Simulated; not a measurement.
# Cu2Se4, a composed functional: a self-consistent calculation at fixed positions

Program: an electronic-structure code (development build), plane waves with its own PAW datasets. The cell is a known structure type with other elements put in, at an estimated volume. It was generated, and needn't be a real material.

## Input

Lengths are in Å, energies in eV and positions fractional. Keys for the starting density, mixing and convergence are left out.

```yaml
crystal:
  lattice:
    - [1.66735942, 2.88794585, 0.0]
    - [-1.66735942, 2.88794585, 0.0]
    - [0.0, 0.0, 12.96846676]
  atoms:
    - { symbol: Cu, position: [0.3333, 0.3334, 0.25], spin: 1.0 }
    - { symbol: Cu, position: [0.6666, 0.6667, 0.75], spin: -1.0 }
    - { symbol: Se, position: [0.3333, 0.3334, 0.623] }
    - { symbol: Se, position: [0.6666, 0.6667, 0.123] }
    - { symbol: Se, position: [0.3333, 0.3334, 0.877] }
    - { symbol: Se, position: [0.6667, 0.6667, 0.377] }
kpoints:
  mp_grid: { grid: [4, 4, 1], shift: [0, 0, 0] }
magnetization:
  spin_polarized: true
scf:
  occupations: { method: fermi_dirac }
hamiltonian:
  pseudopotentials: { kind: paw }
  xc: { exchange: pbe, correlation: pbe, exx: { coeff: 0.102 } }
basis:
  ecutwfc: 420
```

## Result

The hybrid ran on the mesh above. Its free energy and density were then corrected to a 6×6×2 mesh, by adding the change that a PBE run showed between the two meshes.

- Free energy: -35126.4831 eV per cell, -5854.4138 eV per atom (its zero depends on the PAW datasets)
- Valence electrons: 102
- k-points at the start of the run: 10
- Spin: collinear
- Total spin moment of the cell: about 0.0 μB

Electrons near each atom are the smooth valence density's integral over a sphere (radii in Å: Cu 1.40, Se 1.40). The spheres may overlap, only waves up to 11 Å⁻¹ are summed, and the values aren't ionic charges. The spin moments are the program's own, from other spheres that don't overlap.

| Atom | Electrons | Spin moment, μB |
|---|---|---|
| Cu 1 | 18.65 | 0.03 |
| Cu 2 | 18.65 | -0.03 |
| Se 3 | 14.85 | -0.07 |
| Se 4 | 14.85 | 0.07 |
| Se 5 | 14.85 | -0.07 |
| Se 6 | 14.85 | 0.07 |

Long-wave Fourier components of the smooth valence density, as its integral over the cell times exp(-iG·r), in electrons:

| h k l | d, Å | Re | Im |
|---|---|---|---|
| 0 0 2 | 6.484 | -34.1 | 0.00 |
| 0 0 4 | 3.242 | -15.3 | 0.00 |
| 0 1 0 | 2.888 | -35.3 | 0.01 |
| 1 0 0 | 2.888 | -35.3 | -0.01 |
| 1 1 0 | 2.888 | -35.3 | 0.00 |
| 0 1 1 | 2.819 | 0.63 | 0.00 |
| 0 1 -1 | 2.819 | -0.63 | 0.00 |
| 1 0 1 | 2.819 | 0.62 | -0.01 |
| 1 0 -1 | 2.819 | -0.63 | 0.00 |
| 1 1 1 | 2.819 | -0.62 | 0.00 |
| 1 1 -1 | 2.819 | 0.63 | -0.01 |
| 0 1 2 | 2.638 | 13.2 | 0.00 |
| 0 1 -2 | 2.638 | 13.2 | 0.00 |
| 1 0 2 | 2.638 | 13.2 | 0.01 |

This state isn't known to be the ground state.
